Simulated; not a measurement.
# ReCaSr2O6, r2SCAN +U with spin-orbit coupling: a self-consistent calculation at fixed positions

Program: an electronic-structure code (development build), plane waves with its own PAW datasets. The cell is a known structure type with other elements put in, at an estimated volume. It was generated, and needn't be a real material.

## Input

Lengths are in Å, energies in eV and positions fractional. Keys for the starting density, mixing and convergence are left out.

```yaml
crystal:
  lattice:
    - [0.0, 4.1663015, 4.1663015]
    - [4.1663015, 0.0, 4.1663015]
    - [4.1663015, 4.1663015, 0.0]
  atoms:
    - { symbol: Re, position: [0.0, 0.0, 0.0] }
    - { symbol: Ca, position: [0.5, 0.5, 0.5] }
    - { symbol: Sr, position: [0.25, 0.25, 0.25] }
    - { symbol: Sr, position: [0.75, 0.75, 0.75] }
    - { symbol: O, position: [0.77362398, 0.22637602, 0.22637602] }
    - { symbol: O, position: [0.22637602, 0.77362398, 0.77362398] }
    - { symbol: O, position: [0.22637602, 0.77362398, 0.22637602] }
    - { symbol: O, position: [0.77362398, 0.22637602, 0.77362398] }
    - { symbol: O, position: [0.22637602, 0.22637602, 0.77362398] }
    - { symbol: O, position: [0.77362398, 0.77362398, 0.22637602] }
kpoints:
  mp_grid: { grid: [4, 4, 4], shift: [0.0, 0.0, 0.0] }
magnetization:
  noncollinear: true
  spin_orbit: true
scf:
  occupations: { method: fermi_dirac }
hamiltonian:
  pseudopotentials: { kind: paw_fr }
  xc: r2scan
  hubbard:
    projectors: all-electron-ortho-atomic
    sites: [{ species: Re, l: d, u: 1.76, j: 0.75 }]
    double_counting: amf
basis:
  ecutwfc: 500
```

## Result

- Free energy: -23201.6321 eV per cell, -2320.1632 eV per atom (its zero depends on the PAW datasets)
- Energy extrapolated to zero smearing: -23201.5648 eV per cell
- Valence electrons: 81
- k-points at the start of the run: 8
- Spin: spinor wavefunctions, with every site's spin moment under 0.01 μB

Electrons near each atom are the smooth valence density's integral over a sphere (radii in Å: Re 1.40, Ca 1.40, Sr 1.40, O 0.95). The spheres may overlap, only waves up to 11 Å⁻¹ are summed, and the values aren't ionic charges.

| Atom | Electrons |
|---|---|
| Re 1 | 15.01 |
| Ca 2 | 8.78 |
| Sr 3 | 7.92 |
| Sr 4 | 7.92 |
| O 5 | 5.77 |
| O 6 | 5.77 |
| O 7 | 5.77 |
| O 8 | 5.77 |
| O 9 | 5.77 |
| O 10 | 5.77 |

Eigenvalues of the Hubbard occupation matrices (spin and orbital together):

- Re 1 5d: 0.40 0.40 0.42 0.42 0.42 0.42 0.54 0.54 0.54 0.54

Long-wave Fourier components of the smooth valence density, as its integral over the cell times exp(-iG·r), in electrons:

| h k l | d, Å | Re | Im |
|---|---|---|---|
| 0 0 1 | 4.811 | 8.49 | 0.00 |
| 0 1 0 | 4.811 | 8.49 | 0.00 |
| 1 0 0 | 4.811 | 8.49 | 0.00 |
| 1 1 1 | 4.811 | 8.49 | 0.00 |
| 0 1 1 | 4.166 | 16.0 | 0.00 |
| 1 0 1 | 4.166 | 16.0 | 0.00 |
| 1 1 0 | 4.166 | 16.0 | 0.00 |
| 0 1 -1 | 2.946 | 14.2 | 0.00 |
| 1 0 -1 | 2.946 | 14.2 | 0.00 |
| 1 1 2 | 2.946 | 14.2 | 0.00 |
| 1 -1 0 | 2.946 | 14.2 | 0.00 |
| 1 2 1 | 2.946 | 14.2 | 0.00 |
| 2 1 1 | 2.946 | 14.2 | 0.00 |
| 0 1 2 | 2.512 | 0.60 | 0.00 |

A later search on this cell and these settings reached a state 6.1 meV per atom lower, so the state above isn't the ground state.
